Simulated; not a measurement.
# NdSe2Cs, PBE: a self-consistent calculation at fixed positions

Program: an electronic-structure code (development build), plane waves with its own PAW datasets. The cell is a known structure type with other elements put in, then strained and with its atoms displaced. It was generated, and needn't be a real material.

## Input

Lengths are in Å, energies in eV and positions fractional. Keys for the starting density, mixing and convergence are left out.

```yaml
crystal:
  lattice:
    - [2.183592, 3.735863, -0.009333]
    - [-2.061971, 3.665645, 0.134205]
    - [-2.363692, 1.329655, 7.540931]
  atoms:
    - { symbol: Nd, position: [0.514426, 0.044077, 0.505511] }
    - { symbol: Se, position: [0.226334, 0.496446, 0.708823] }
    - { symbol: Se, position: [0.686057, 0.527826, 0.31971] }
    - { symbol: Cs, position: [0.944216, 0.943287, 0.040056] }
kpoints:
  mp_grid: { grid: [5, 5, 3], shift: [0.0, 0.0, 0.0] }
magnetization:
  spin_polarized: false
scf:
  occupations: { method: methfessel_paxton, width: 0.0144 }
  lower_state_search: "off"
hamiltonian:
  pseudopotentials: { kind: paw }
  xc: pbe
basis:
  ecutwfc: 420
```

## Result

- Free energy: -23943.2761 eV per cell, -5985.8190 eV per atom (its zero depends on the PAW datasets)
- Energy extrapolated to zero smearing: -23943.2760 eV per cell
- Valence electrons: 55
- k-points at the start of the run: 38
- Spin: not polarised

Electrons near each atom are the smooth valence density's integral over a sphere (radii in Å: Nd 1.40, Se 1.40, Cs 1.40). The spheres may overlap, only waves up to 11 Å⁻¹ are summed, and the values aren't ionic charges.

| Atom | Electrons |
|---|---|
| Nd 1 | 11.68 |
| Se 2 | 15.16 |
| Se 3 | 15.31 |
| Cs 4 | 6.77 |

Long-wave Fourier components of the smooth valence density, as its integral over the cell times exp(-iG·r), in electrons:

| h k l | d, Å | Re | Im |
|---|---|---|---|
| 0 0 1 | 7.432 | -15.2 | -0.45 |
| 0 0 2 | 3.716 | -6.72 | 0.79 |
| 1 0 0 | 3.655 | -7.10 | 1.36 |
| 1 1 0 | 3.627 | -3.61 | 5.74 |
| 0 1 1 | 3.619 | 6.99 | 1.16 |
| 1 0 -1 | 3.586 | -8.92 | -5.91 |
| 1 1 1 | 3.548 | -12.0 | -3.88 |
| 0 1 0 | 3.369 | -12.7 | 1.02 |
| 0 1 2 | 3.150 | 25.1 | -6.84 |
| 1 0 1 | 3.041 | 31.0 | 3.48 |
| 1 1 -1 | 3.031 | 27.7 | 6.19 |
| 1 0 -2 | 2.925 | 9.69 | 9.21 |
| 1 1 2 | 2.898 | 10.3 | 3.56 |
| 0 1 -1 | 2.711 | 1.42 | 2.79 |

This state isn't known to be the ground state.
